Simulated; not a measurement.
# NdS2Rb, PBE: a self-consistent calculation at fixed positions

Program: an electronic-structure code (development build), plane waves with its own PAW datasets. The cell matches entry 4030793 of the Crystallography Open Database, at 1.038 times its volume per atom.

## Input

Lengths are in Å, energies in eV and positions fractional. Keys for the starting density, mixing and convergence are left out.

```yaml
crystal:
  lattice:
    - [2.123192, 3.677476, 0.0]
    - [-2.123192, 3.677476, 0.0]
    - [-2.123192, 1.225822, 7.726647]
  atoms:
    - { symbol: Nd, position: [0.5, 0.0, 0.5] }
    - { symbol: S, position: [0.2327, 0.5346, 0.6981] }
    - { symbol: S, position: [0.7673, 0.4654, 0.3019] }
    - { symbol: Rb, position: [0.0, 0.0, 0.0] }
kpoints:
  mp_grid: { grid: [5, 5, 3], shift: [0.0, 0.5, 0.5] }
magnetization:
  spin_polarized: false
scf:
  occupations: { method: fermi_dirac }
  lower_state_search: "off"
hamiltonian:
  pseudopotentials: { kind: paw }
  xc: pbe
basis:
  ecutwfc: 420
```

## Result

- Free energy: -12408.0642 eV per cell, -3102.0161 eV per atom (its zero depends on the PAW datasets)
- Energy extrapolated to zero smearing: -12407.7385 eV per cell
- Valence electrons: 35
- k-points at the start of the run: 24
- Spin: not polarised

Electrons near each atom are the smooth valence density's integral over a sphere (radii in Å: Nd 1.40, S 1.32, Rb 1.40). The spheres may overlap, only waves up to 11 Å⁻¹ are summed, and the values aren't ionic charges.

| Atom | Electrons |
|---|---|
| Nd 1 | 11.43 |
| S 2 | 5.32 |
| S 3 | 5.32 |
| Rb 4 | 7.47 |

Long-wave Fourier components of the smooth valence density, as its integral over the cell times exp(-iG·r), in electrons:

| h k l | d, Å | Re | Im |
|---|---|---|---|
| 0 0 1 | 7.727 | -7.89 | 0.00 |
| 0 0 2 | 3.863 | 7.82 | 0.00 |
| 0 1 1 | 3.632 | -2.04 | 0.00 |
| 1 1 0 | 3.632 | -2.04 | 0.00 |
| 1 0 0 | 3.632 | -2.04 | 0.00 |
| 1 1 1 | 3.505 | 6.09 | 0.00 |
| 0 1 0 | 3.505 | 6.09 | 0.00 |
| 1 0 -1 | 3.505 | 6.09 | 0.00 |
| 0 1 2 | 3.105 | 16.4 | 0.00 |
| 1 0 1 | 3.105 | 16.4 | 0.00 |
| 1 1 -1 | 3.105 | 16.4 | 0.00 |
| 1 0 -2 | 2.881 | 0.30 | 0.00 |
| 1 1 2 | 2.881 | 0.30 | 0.00 |
| 0 1 -1 | 2.881 | 0.30 | 0.00 |

This state isn't known to be the ground state.
